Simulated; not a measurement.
# Er4Cr4, PBE: a self-consistent calculation at fixed positions

Program: an electronic-structure code (development build), plane waves with its own PAW datasets. The cell is disordered. It was generated, and needn't be a real material.

## Input

Lengths are in Å, energies in eV and positions fractional. Keys for the starting density, mixing and convergence are left out.

```yaml
crystal:
  lattice:
    - [4.892082, 0.780779, 1.074121]
    - [0.609987, 6.004985, 1.327702]
    - [-0.136724, 0.862222, 5.828328]
  atoms:
    - { symbol: Er, position: [0.37302, 0.594358, 0.516545] }
    - { symbol: Er, position: [0.525335, 0.610536, 0.979723] }
    - { symbol: Er, position: [0.853774, 0.229105, 0.752586] }
    - { symbol: Er, position: [0.453443, 0.074728, 0.563524] }
    - { symbol: Cr, position: [0.997422, 0.539245, 0.218903] }
    - { symbol: Cr, position: [0.096675, 0.925247, 0.153747] }
    - { symbol: Cr, position: [0.265357, 0.286152, 0.966609] }
    - { symbol: Cr, position: [0.612405, 0.930828, 0.157821] }
kpoints:
  mp_grid: { grid: [4, 3, 4], shift: [0.5, 0.5, 0.0] }
magnetization:
  spin_polarized: false
scf:
  occupations: { method: fermi_dirac }
  lower_state_search: "off"
hamiltonian:
  pseudopotentials: { kind: paw }
  xc: pbe
basis:
  ecutwfc: 420
```

## Result

- Free energy: -61848.1845 eV per cell, -7731.0231 eV per atom (its zero depends on the PAW datasets)
- Energy extrapolated to zero smearing: -61847.2061 eV per cell
- Valence electrons: 144
- k-points at the start of the run: 24
- Spin: not polarised

Electrons near each atom are the smooth valence density's integral over a sphere (radii in Å: Er 1.40, Cr 1.40). The spheres may overlap, only waves up to 11 Å⁻¹ are summed, and the values aren't ionic charges.

| Atom | Electrons |
|---|---|
| Er 1 | 20.36 |
| Er 2 | 20.35 |
| Er 3 | 20.32 |
| Er 4 | 20.20 |
| Cr 5 | 13.35 |
| Cr 6 | 13.57 |
| Cr 7 | 13.61 |
| Cr 8 | 13.62 |

Long-wave Fourier components of the smooth valence density, as its integral over the cell times exp(-iG·r), in electrons:

| h k l | d, Å | Re | Im |
|---|---|---|---|
| 0 1 0 | 5.620 | -3.57 | -2.89 |
| 0 0 1 | 5.476 | 10.9 | 0.87 |
| 1 0 0 | 4.816 | -25.8 | -11.7 |
| 0 1 1 | 4.726 | 25.8 | 2.20 |
| 1 1 0 | 4.178 | 5.07 | -7.40 |
| 1 1 1 | 4.039 | 9.84 | 5.30 |
| 1 0 1 | 3.852 | 4.51 | -1.61 |
| 0 1 -1 | 3.425 | -34.0 | 4.69 |
| 1 0 -1 | 3.419 | 17.9 | 18.4 |
| 1 -1 0 | 3.292 | -5.17 | 22.2 |
| 1 -1 -1 | 2.955 | 37.6 | 5.22 |
| 1 2 1 | 2.904 | 32.3 | -9.44 |
| 0 2 1 | 2.893 | 7.17 | -7.73 |
| 1 1 -1 | 2.887 | -10.8 | -28.2 |

This state isn't known to be the ground state.
